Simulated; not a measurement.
# Pd2LaAl3, PBE: a self-consistent calculation at fixed positions

Program: an electronic-structure code (development build), plane waves with its own PAW datasets. The cell is disordered. It was generated, and needn't be a real material.

## Input

Lengths are in Å, energies in eV and positions fractional. Keys for the starting density, mixing and convergence are left out.

```yaml
crystal:
  lattice:
    - [5.272536, -0.390667, -0.286221]
    - [0.317203, 4.585302, -0.069979]
    - [0.341662, 0.864161, 4.746915]
  atoms:
    - { symbol: Pd, position: [0.353305, 0.817199, 0.731568] }
    - { symbol: Pd, position: [0.955571, 0.678058, 0.063196] }
    - { symbol: La, position: [0.419859, 0.404814, 0.367343] }
    - { symbol: Al, position: [0.570429, 0.966705, 0.101884] }
    - { symbol: Al, position: [0.155213, 0.248419, 0.890405] }
    - { symbol: Al, position: [0.921905, 0.141022, 0.317347] }
kpoints:
  mp_grid: { grid: [4, 4, 4], shift: [0.5, 0.0, 0.5] }
magnetization:
  spin_polarized: false
scf:
  occupations: { method: fermi_dirac }
  lower_state_search: "off"
hamiltonian:
  pseudopotentials: { kind: paw }
  xc: pbe
basis:
  ecutwfc: 420
```

## Result

- Free energy: -21807.9921 eV per cell, -3634.6654 eV per atom (its zero depends on the PAW datasets)
- Energy extrapolated to zero smearing: -21807.9377 eV per cell
- Valence electrons: 56
- k-points at the start of the run: 32
- Spin: not polarised

Electrons near each atom are the smooth valence density's integral over a sphere (radii in Å: Pd 1.40, La 1.40, Al 1.40). The spheres may overlap, only waves up to 11 Å⁻¹ are summed, and the values aren't ionic charges.

| Atom | Electrons |
|---|---|
| Pd 1 | 17.48 |
| Pd 2 | 17.45 |
| La 3 | 8.55 |
| Al 4 | 2.62 |
| Al 5 | 2.44 |
| Al 6 | 2.35 |

Long-wave Fourier components of the smooth valence density, as the integral over the cell of the density times exp(-iG·r), in electrons:

| h k l | d, Å | Re | Im |
|---|---|---|---|
| 1 0 0 | 5.295 | -0.25 | -11.7 |
| 0 0 1 | 4.768 | 9.24 | 2.38 |
| 0 1 0 | 4.531 | -3.62 | 20.5 |
| 0 1 1 | 3.601 | -12.1 | 21.0 |
| 1 0 1 | 3.552 | 26.0 | -3.52 |
| 1 0 -1 | 3.535 | 3.90 | 15.1 |
| 1 -1 0 | 3.451 | -9.58 | -8.50 |
| 1 1 0 | 3.434 | -1.09 | 2.13 |
| 0 1 -1 | 3.039 | 5.59 | 1.23 |
| 1 -1 -1 | 2.978 | 3.61 | 2.58 |
| 1 1 1 | 2.977 | 6.38 | 13.5 |
| 2 0 0 | 2.647 | 7.84 | 18.0 |
| 1 -1 1 | 2.643 | -8.77 | -20.8 |
| 1 1 -1 | 2.629 | -22.3 | -0.16 |

This state isn't known to be the ground state.
